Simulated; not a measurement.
# P8Mg4Si4, r2SCAN: a self-consistent calculation at fixed positions

Program: an electronic-structure code (development build), plane waves with its own PAW datasets. The cell is a slab in vacuum. It was generated, and needn't be a real material.

## Input

Lengths are in Å, energies in eV and positions fractional. Keys for the starting density, mixing and convergence are left out.

```yaml
crystal:
  lattice:
    - [5.821162, 0.0, 0.0]
    - [2.729333, 6.127057, 0.0]
    - [0.0, 0.0, 26.48046557]
  atoms:
    - { symbol: P, position: [0.166516, 0.116209, 0.46312901] }
    - { symbol: P, position: [0.060941, 0.506369, 0.64567534] }
    - { symbol: P, position: [0.844135, 0.721509, 0.5017378] }
    - { symbol: P, position: [0.648207, 0.201628, 0.67900867] }
    - { symbol: P, position: [0.807254, 0.827896, 0.36031068] }
    - { symbol: P, position: [0.560844, 0.307628, 0.5452632] }
    - { symbol: P, position: [0.516271, 0.499968, 0.40865562] }
    - { symbol: P, position: [0.238221, 0.992953, 0.59656097] }
    - { symbol: Mg, position: [0.271387, 0.451625, 0.46173495] }
    - { symbol: Mg, position: [0.081974, 0.87889, 0.65984033] }
    - { symbol: Mg, position: [0.626502, 0.74825, 0.43500352] }
    - { symbol: Mg, position: [0.341332, 0.286836, 0.60482269] }
    - { symbol: Si, position: [0.939869, 0.186946, 0.38470833] }
    - { symbol: Si, position: [0.645614, 0.642531, 0.57467931] }
    - { symbol: Si, position: [0.243201, 0.546289, 0.32099134] }
    - { symbol: Si, position: [0.03686, 0.006278, 0.52025446] }
kpoints:
  mp_grid: { grid: [4, 3, 1], shift: [0.0, 0.5, 0.0] }
magnetization:
  spin_polarized: false
scf:
  occupations: { method: fermi_dirac }
  lower_state_search: "off"
hamiltonian:
  pseudopotentials: { kind: paw }
  xc: r2scan
efield:
  axis: 3
  dipole_correction: true
  amplitude: -0.056
basis:
  ecutwfc: 500
```

## Result

- Free energy: -16322.4624 eV per cell, -1020.1539 eV per atom (its zero depends on the PAW datasets)
- Energy extrapolated to zero smearing: -16322.2737 eV per cell
- Valence electrons: 96
- k-points at the start of the run: 7
- Spin: not polarised

Electrons near each atom are the smooth valence density's integral over a sphere (radii in Å: P 1.39, Mg 1.40, Si 1.40). The spheres may overlap, only waves up to 11 Å⁻¹ are summed, and the values aren't ionic charges.

| Atom | Electrons |
|---|---|
| P 1 | 4.84 |
| P 2 | 4.36 |
| P 3 | 4.56 |
| P 4 | 4.01 |
| P 5 | 4.13 |
| P 6 | 4.42 |
| P 7 | 4.67 |
| P 8 | 4.67 |
| Mg 9 | 9.24 |
| Mg 10 | 9.09 |
| Mg 11 | 9.62 |
| Mg 12 | 10.05 |
| Si 13 | 2.82 |
| Si 14 | 2.88 |
| Si 15 | 2.57 |
| Si 16 | 3.51 |

Long-wave Fourier components of the smooth valence density, as its integral over the cell times exp(-iG·r), in electrons:

| h k l | d, Å | Re | Im |
|---|---|---|---|
| 0 0 1 | 26.480 | -75.0 | 9.30 |
| 0 0 2 | 13.240 | 29.1 | -8.26 |
| 0 0 3 | 8.827 | 7.61 | -3.51 |
| 0 0 4 | 6.620 | -16.8 | 16.7 |
| 0 1 0 | 6.127 | -4.97 | 1.38 |
| 0 1 1 | 5.969 | 12.9 | 6.23 |
| 0 1 -1 | 5.969 | -1.73 | -7.85 |
| 0 1 2 | 5.561 | -17.8 | -8.70 |
| 0 1 -2 | 5.561 | 4.17 | 7.92 |
| 1 0 0 | 5.317 | -1.35 | -10.8 |
| 0 0 5 | 5.296 | 7.19 | -21.7 |
| 1 0 1 | 5.213 | 11.8 | 13.2 |
| 1 0 -1 | 5.213 | -4.27 | 3.85 |
| 1 1 0 | 5.197 | -2.31 | 11.9 |

This state isn't known to be the ground state.
